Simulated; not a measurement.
# MnKCs2F6, PBE0: a self-consistent calculation at fixed positions

Program: an electronic-structure code (development build), plane waves with its own PAW datasets. The cell matches entry 1522258 of the Crystallography Open Database, at 1.047 times its volume per atom.

## Input

Lengths are in Å, energies in eV and positions fractional. Keys for the starting density, mixing and convergence are left out.

```yaml
crystal:
  lattice:
    - [0.0, 4.602806, 4.602806]
    - [4.602806, 0.0, 4.602806]
    - [4.602806, 4.602806, 0.0]
  atoms:
    - { symbol: Mn, position: [0.0, 0.0, 0.0] }
    - { symbol: K, position: [0.5, 0.5, 0.5] }
    - { symbol: Cs, position: [0.25, 0.25, 0.25] }
    - { symbol: Cs, position: [0.75, 0.75, 0.75] }
    - { symbol: F, position: [0.213, 0.213, 0.787] }
    - { symbol: F, position: [0.787, 0.787, 0.213] }
    - { symbol: F, position: [0.787, 0.213, 0.213] }
    - { symbol: F, position: [0.213, 0.787, 0.787] }
    - { symbol: F, position: [0.213, 0.787, 0.213] }
    - { symbol: F, position: [0.787, 0.213, 0.787] }
kpoints:
  mp_grid: { grid: [2, 2, 2], shift: [0, 0, 0] }
magnetization:
  spin_polarized: false
scf:
  occupations: { method: gaussian, width: 0.0454 }
hamiltonian:
  pseudopotentials: { kind: paw }
  xc: pbe0
basis:
  ecutwfc: 420
```

## Result

The hybrid ran on the mesh above. Its free energy and density were then corrected to a 4×4×4 mesh, by adding the change that a PBE run showed between the two meshes.

- Free energy: -21642.3603 eV per cell, -2164.2360 eV per atom (its zero depends on the PAW datasets)
- Valence electrons: 84
- k-points at the start of the run: 3
- Spin: not polarised

Electrons near each atom are the smooth valence density's integral over a sphere (radii in Å: Mn 1.40, K 1.40, Cs 1.40, F 0.96). The spheres may overlap, only waves up to 11 Å⁻¹ are summed, and the values aren't ionic charges.

| Atom | Electrons |
|---|---|
| Mn 1 | 14.93 |
| K 2 | 7.85 |
| Cs 3 | 6.69 |
| Cs 4 | 6.69 |
| F 5 | 6.72 |
| F 6 | 6.72 |
| F 7 | 6.72 |
| F 8 | 6.72 |
| F 9 | 6.72 |
| F 10 | 6.72 |

Long-wave Fourier components of the smooth valence density, as its integral over the cell times exp(-iG·r), in electrons:

| h k l | d, Å | Re | Im |
|---|---|---|---|
| 0 0 1 | 5.315 | 14.8 | 0.00 |
| 0 1 0 | 5.315 | 14.8 | 0.00 |
| 1 0 0 | 5.315 | 14.8 | 0.00 |
| 1 1 1 | 5.315 | 14.8 | 0.00 |
| 0 1 1 | 4.603 | 22.4 | 0.00 |
| 1 0 1 | 4.603 | 22.4 | 0.00 |
| 1 1 0 | 4.603 | 22.4 | 0.00 |
| 0 1 -1 | 3.255 | 13.9 | 0.00 |
| 1 0 -1 | 3.255 | 13.9 | 0.00 |
| 1 1 2 | 3.255 | 13.9 | 0.00 |
| 1 -1 0 | 3.255 | 13.9 | 0.00 |
| 1 2 1 | 3.255 | 13.9 | 0.00 |
| 2 1 1 | 3.255 | 13.9 | 0.00 |
| 0 1 2 | 2.776 | 3.04 | 0.00 |

This state isn't known to be the ground state.
